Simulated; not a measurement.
# Sc2Si2O7, r2SCAN: a self-consistent calculation at fixed positions

Program: an electronic-structure code (development build), plane waves with its own PAW datasets. The cell is a slab in vacuum. It was generated, and needn't be a real material.

## Input

Lengths are in Å, energies in eV and positions fractional. Keys for the starting density, mixing and convergence are left out.

```yaml
crystal:
  lattice:
    - [5.562772, 0.0, 0.0]
    - [-1.790067, -5.095843, 0.0]
    - [0.0, 0.0, 20.77786643]
  atoms:
    - { symbol: Sc, position: [0.700308, 0.33038, 0.40908916] }
    - { symbol: Sc, position: [0.316817, 0.720745, 0.41943881] }
    - { symbol: Si, position: [0.331135, 0.361933, 0.54928371] }
    - { symbol: Si, position: [0.846843, 0.882828, 0.52340317] }
    - { symbol: O, position: [0.115002, 0.113319, 0.52793533] }
    - { symbol: O, position: [0.444254, 0.518413, 0.47976927] }
    - { symbol: O, position: [0.720707, 0.781281, 0.57861797] }
    - { symbol: O, position: [0.233909, 0.527076, 0.59091084] }
    - { symbol: O, position: [0.669302, 0.938937, 0.47260423] }
    - { symbol: O, position: [0.961476, 0.673345, 0.48233251] }
    - { symbol: O, position: [0.514396, 0.237169, 0.59064985] }
kpoints:
  mp_grid: { grid: [4, 4, 1], shift: [0.0, 0.0, 0.0] }
magnetization:
  spin_polarized: false
scf:
  occupations: { method: fermi_dirac, width: 0.0882 }
  lower_state_search: "off"
hamiltonian:
  pseudopotentials: { kind: paw }
  xc: r2scan
efield:
  axis: 3
  dipole_correction: true
basis:
  ecutwfc: 500
```

## Result

- Free energy: -9534.4492 eV per cell, -866.7681 eV per atom (its zero depends on the PAW datasets)
- Energy extrapolated to zero smearing: -9534.2922 eV per cell
- Valence electrons: 72
- k-points at the start of the run: 10
- Spin: not polarised

Electrons near each atom are the smooth valence density's integral over a sphere (radii in Å: Sc 1.40, Si 1.40, O 0.95). The spheres may overlap, only waves up to 11 Å⁻¹ are summed, and the values aren't ionic charges.

| Atom | Electrons |
|---|---|
| Sc 1 | 9.12 |
| Sc 2 | 9.54 |
| Si 3 | 8.16 |
| Si 4 | 8.93 |
| O 5 | 6.06 |
| O 6 | 5.82 |
| O 7 | 5.91 |
| O 8 | 5.69 |
| O 9 | 5.86 |
| O 10 | 5.70 |
| O 11 | 5.50 |

Long-wave Fourier components of the smooth valence density, as the integral over the cell of the density times exp(-iG·r), in electrons:

| h k l | d, Å | Re | Im |
|---|---|---|---|
| 0 0 1 | 20.778 | -64.9 | -1.20 |
| 0 0 2 | 10.389 | 46.4 | 1.78 |
| 0 0 3 | 6.926 | -23.2 | -1.95 |
| 1 0 0 | 5.248 | -10.2 | 1.22 |
| 0 0 4 | 5.194 | 2.42 | 2.41 |
| 0 1 0 | 5.096 | -8.06 | 5.72 |
| 1 0 1 | 5.088 | 10.6 | -0.11 |
| 1 0 -1 | 5.088 | 6.03 | -2.20 |
| 0 1 1 | 4.949 | 8.23 | -4.53 |
| 0 1 -1 | 4.949 | 4.81 | -7.33 |
| 1 0 2 | 4.684 | -7.24 | -1.09 |
| 1 0 -2 | 4.684 | 0.30 | 3.05 |
| 0 1 2 | 4.575 | -5.95 | 3.76 |
| 0 1 -2 | 4.575 | 0.83 | 8.90 |

This state isn't known to be the ground state.
